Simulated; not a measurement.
# Eu3P6Mn6, LDA: a self-consistent calculation at fixed positions

Program: an electronic-structure code (development build), plane waves with its own PAW datasets. The cell is a slab in vacuum. It was generated, and needn't be a real material.

## Input

Lengths are in Å, energies in eV and positions fractional. Keys for the starting density, mixing and convergence are left out.

```yaml
crystal:
  lattice:
    - [4.213402, 0.0, 0.0]
    - [2.141979, -8.123384, 0.0]
    - [0.0, 0.0, 21.673952]
  atoms:
    - { symbol: Eu, position: [0.111803, 0.038854, 0.035119] }
    - { symbol: Eu, position: [0.505818, 0.264169, 0.182514] }
    - { symbol: Eu, position: [0.878684, 0.45501, 0.338241] }
    - { symbol: P, position: [0.65241, 0.882837, 0.118086] }
    - { symbol: P, position: [0.029791, 0.12502, 0.274247] }
    - { symbol: P, position: [0.403019, 0.327883, 0.425031] }
    - { symbol: P, position: [0.872336, 0.406184, 0.096071] }
    - { symbol: P, position: [0.321381, 0.603864, 0.240951] }
    - { symbol: P, position: [0.676383, 0.816429, 0.392648] }
    - { symbol: Mn, position: [0.415429, 0.402309, 0.022992] }
    - { symbol: Mn, position: [0.82003, 0.638084, 0.17563] }
    - { symbol: Mn, position: [0.154208, 0.823322, 0.325704] }
    - { symbol: Mn, position: [0.766418, 0.687152, 0.037343] }
    - { symbol: Mn, position: [0.153198, 0.866892, 0.188263] }
    - { symbol: Mn, position: [0.51981, 0.08661, 0.339815] }
kpoints:
  mp_grid: { grid: [5, 3, 1], shift: [0.0, 0.5, 0.0] }
magnetization:
  spin_polarized: false
scf:
  occupations: { method: fermi_dirac }
  lower_state_search: "off"
hamiltonian:
  pseudopotentials: { kind: paw }
  xc: lda
basis:
  ecutwfc: 420
```

## Result

- Free energy: -53070.6988 eV per cell, -3538.0466 eV per atom (its zero depends on the PAW datasets)
- Energy extrapolated to zero smearing: -53068.8643 eV per cell
- Valence electrons: 171
- k-points at the start of the run: 8
- Spin: not polarised

Electrons near each atom are the smooth valence density's integral over a sphere (radii in Å: Eu 1.40, P 1.39, Mn 1.40). The spheres may overlap, only waves up to 11 Å⁻¹ are summed, and the values aren't ionic charges.

| Atom | Electrons |
|---|---|
| Eu 1 | 14.66 |
| Eu 2 | 14.67 |
| Eu 3 | 14.65 |
| P 4 | 4.55 |
| P 5 | 4.36 |
| P 6 | 4.02 |
| P 7 | 4.37 |
| P 8 | 4.46 |
| P 9 | 4.20 |
| Mn 10 | 13.95 |
| Mn 11 | 14.34 |
| Mn 12 | 14.13 |
| Mn 13 | 14.06 |
| Mn 14 | 14.20 |
| Mn 15 | 14.15 |

Long-wave Fourier components of the smooth valence density, as its integral over the cell times exp(-iG·r), in electrons:

| h k l | d, Å | Re | Im |
|---|---|---|---|
| 0 0 1 | 21.674 | 40.0 | -113 |
| 0 0 2 | 10.837 | -13.2 | -12.1 |
| 0 1 0 | 8.123 | -0.65 | 8.45 |
| 0 1 1 | 7.607 | 2.96 | 2.18 |
| 0 1 -1 | 7.607 | -14.7 | 8.01 |
| 0 0 3 | 7.225 | 35.4 | -20.5 |
| 0 1 2 | 6.500 | 1.07 | -1.57 |
| 0 1 -2 | 6.500 | -14.4 | -12.8 |
| 0 0 4 | 5.418 | -3.02 | -22.2 |
| 0 1 3 | 5.399 | 1.84 | -2.99 |
| 0 1 -3 | 5.399 | 5.69 | -8.14 |
| 0 1 4 | 4.508 | -5.05 | -7.87 |
| 0 1 -4 | 4.508 | -2.55 | 3.66 |
| 0 0 5 | 4.335 | 31.8 | 15.4 |

This state isn't known to be the ground state.
